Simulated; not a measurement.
# Se6Ge2N2, a composed functional: a self-consistent calculation at fixed positions

Program: an electronic-structure code (development build), plane waves with its own PAW datasets. The cell is a known structure type with other elements put in, at an estimated volume, with no exact symmetry. It was generated, and needn't be a real material.

## Input

Lengths are in Å, energies in eV and positions fractional. Keys for the starting density, mixing and convergence are left out.

```yaml
crystal:
  lattice:
    - [6.4301419, -0.00286275, 0.00404676]
    - [-0.00286275, 6.4113385, -0.00872591]
    - [0.00302035, -0.00651351, 4.78118104]
  atoms:
    - { symbol: Se, position: [0.190783, 0.696868, 0.066136] }
    - { symbol: Se, position: [0.697843, 0.793319, 0.934819] }
    - { symbol: Se, position: [0.793084, 0.291971, 0.068039] }
    - { symbol: Se, position: [0.27824, 0.189464, 0.939385] }
    - { symbol: Ge, position: [0.016232, 0.491207, 0.54488] }
    - { symbol: Ge, position: [0.486596, 0.009584, 0.465139] }
    - { symbol: Se, position: [0.982866, 0.999263, 0.508881] }
    - { symbol: Se, position: [0.48559, 0.491171, 0.473774] }
    - { symbol: "N", position: [0.985115, 0.98231, 0.994178] }
    - { symbol: "N", position: [0.496614, 0.502751, 0.995347] }
kpoints:
  mp_grid: { grid: [3, 3, 4], shift: [0.0, 0.0, 0.5] }
magnetization:
  spin_polarized: false
scf:
  occupations: { method: fermi_dirac }
  lower_state_search: "off"
hamiltonian:
  pseudopotentials: { kind: paw }
  xc:
    exchange: { pbe: { weight: 1.0, kappa: 1.022, mu: 0.1365 } }
    correlation: { pbe: { weight: 1.0, beta: 0.0887 } }
basis:
  ecutwfc: 420
```

## Result

- Free energy: -41774.1153 eV per cell, -4177.4115 eV per atom (its zero depends on the PAW datasets)
- Energy extrapolated to zero smearing: -41773.9860 eV per cell
- Valence electrons: 134
- k-points at the start of the run: 18
- Spin: not polarised

Electrons near each atom are the smooth valence density's integral over a sphere (radii in Å: Se 1.40, Ge 1.40, N 1.02). The spheres may overlap, only waves up to 11 Å⁻¹ are summed, and the values aren't ionic charges.

| Atom | Electrons |
|---|---|
| Se 1 | 14.74 |
| Se 2 | 14.76 |
| Se 3 | 14.71 |
| Se 4 | 14.73 |
| Ge 5 | 12.34 |
| Ge 6 | 12.32 |
| Se 7 | 14.69 |
| Se 8 | 14.69 |
| N 9 | 4.51 |
| N 10 | 4.45 |

Long-wave Fourier components of the smooth valence density, as its integral over the cell times exp(-iG·r), in electrons:

| h k l | d, Å | Re | Im |
|---|---|---|---|
| 1 0 0 | 6.430 | 1.84 | -1.84 |
| 0 1 0 | 6.411 | 0.72 | -1.40 |
| 0 0 1 | 4.781 | 8.47 | -1.11 |
| 1 -1 0 | 4.542 | 7.45 | 2.10 |
| 1 1 0 | 4.538 | 6.56 | 2.94 |
| 1 0 1 | 3.839 | 1.47 | 4.20 |
| 0 1 -1 | 3.838 | 1.12 | -0.97 |
| 1 0 -1 | 3.834 | 1.47 | -0.77 |
| 0 1 1 | 3.828 | -0.49 | 5.75 |
| 1 -1 1 | 3.298 | -1.00 | 13.5 |
| 1 1 -1 | 3.293 | -1.95 | 14.2 |
| 1 1 1 | 3.290 | 1.42 | -21.5 |
| 1 -1 -1 | 3.288 | 1.43 | -16.7 |
| 2 0 0 | 3.215 | 10.7 | 0.08 |

This state isn't known to be the ground state.
